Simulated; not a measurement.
# Mn4As4, PBE: a self-consistent calculation at fixed positions

Program: an electronic-structure code (development build), plane waves with its own PAW datasets. The cell is a known structure type with other elements put in, at an estimated volume. It was generated, and needn't be a real material.

## Input

Lengths are in Å, energies in eV and positions fractional. Keys for the starting density, mixing and convergence are left out.

```yaml
crystal:
  lattice:
    - [6.131531, 0.0, 0.0]
    - [0.0, 5.451631, 0.0]
    - [0.0, 0.0, 3.288598]
  atoms:
    - { symbol: Mn, position: [0.2, 0.005, 0.25] }
    - { symbol: Mn, position: [0.8, 0.995, 0.75] }
    - { symbol: Mn, position: [0.7, 0.495, 0.75] }
    - { symbol: Mn, position: [0.3, 0.505, 0.25] }
    - { symbol: As, position: [0.57, 0.19, 0.25] }
    - { symbol: As, position: [0.43, 0.81, 0.75] }
    - { symbol: As, position: [0.07, 0.31, 0.75] }
    - { symbol: As, position: [0.93, 0.69, 0.25] }
kpoints:
  mp_grid: { grid: [3, 4, 6], shift: [0.5, 0.0, 0.5] }
magnetization:
  spin_polarized: false
scf:
  occupations: { method: fermi_dirac }
  lower_state_search: "off"
hamiltonian:
  pseudopotentials: { kind: paw }
  xc: pbe
basis:
  ecutwfc: 420
```

## Result

- Free energy: -35021.0806 eV per cell, -4377.6351 eV per atom (its zero depends on the PAW datasets)
- Energy extrapolated to zero smearing: -35020.8674 eV per cell
- Valence electrons: 120
- k-points at the start of the run: 18
- Spin: not polarised

Electrons near each atom are the smooth valence density's integral over a sphere (radii in Å: Mn 1.40, As 1.40). The spheres may overlap, only waves up to 11 Å⁻¹ are summed, and the values aren't ionic charges.

| Atom | Electrons |
|---|---|
| Mn 1 | 14.97 |
| Mn 2 | 14.97 |
| Mn 3 | 14.97 |
| Mn 4 | 14.97 |
| As 5 | 14.51 |
| As 6 | 14.51 |
| As 7 | 14.51 |
| As 8 | 14.51 |

Long-wave Fourier components of the smooth valence density, as its integral over the cell times exp(-iG·r), in electrons:

| h k l | d, Å | Re | Im |
|---|---|---|---|
| 1 1 0 | 4.074 | -0.72 | 0.00 |
| 1 -1 0 | 4.074 | -0.72 | 0.00 |
| 2 0 0 | 3.066 | -8.36 | 0.00 |
| 1 0 1 | 2.898 | -22.2 | 0.00 |
| 1 0 -1 | 2.898 | 22.2 | 0.00 |
| 0 2 0 | 2.726 | 11.6 | 0.00 |
| 2 1 0 | 2.672 | -27.1 | 0.00 |
| 2 -1 0 | 2.672 | 27.1 | 0.00 |
| 1 1 1 | 2.559 | 29.7 | 0.00 |
| 1 1 -1 | 2.559 | -29.7 | 0.00 |
| 1 -1 1 | 2.559 | -29.7 | 0.00 |
| 1 -1 -1 | 2.559 | 29.7 | 0.00 |
| 1 2 0 | 2.491 | 8.07 | 0.00 |
| 1 -2 0 | 2.491 | -8.07 | 0.00 |

This state isn't known to be the ground state.
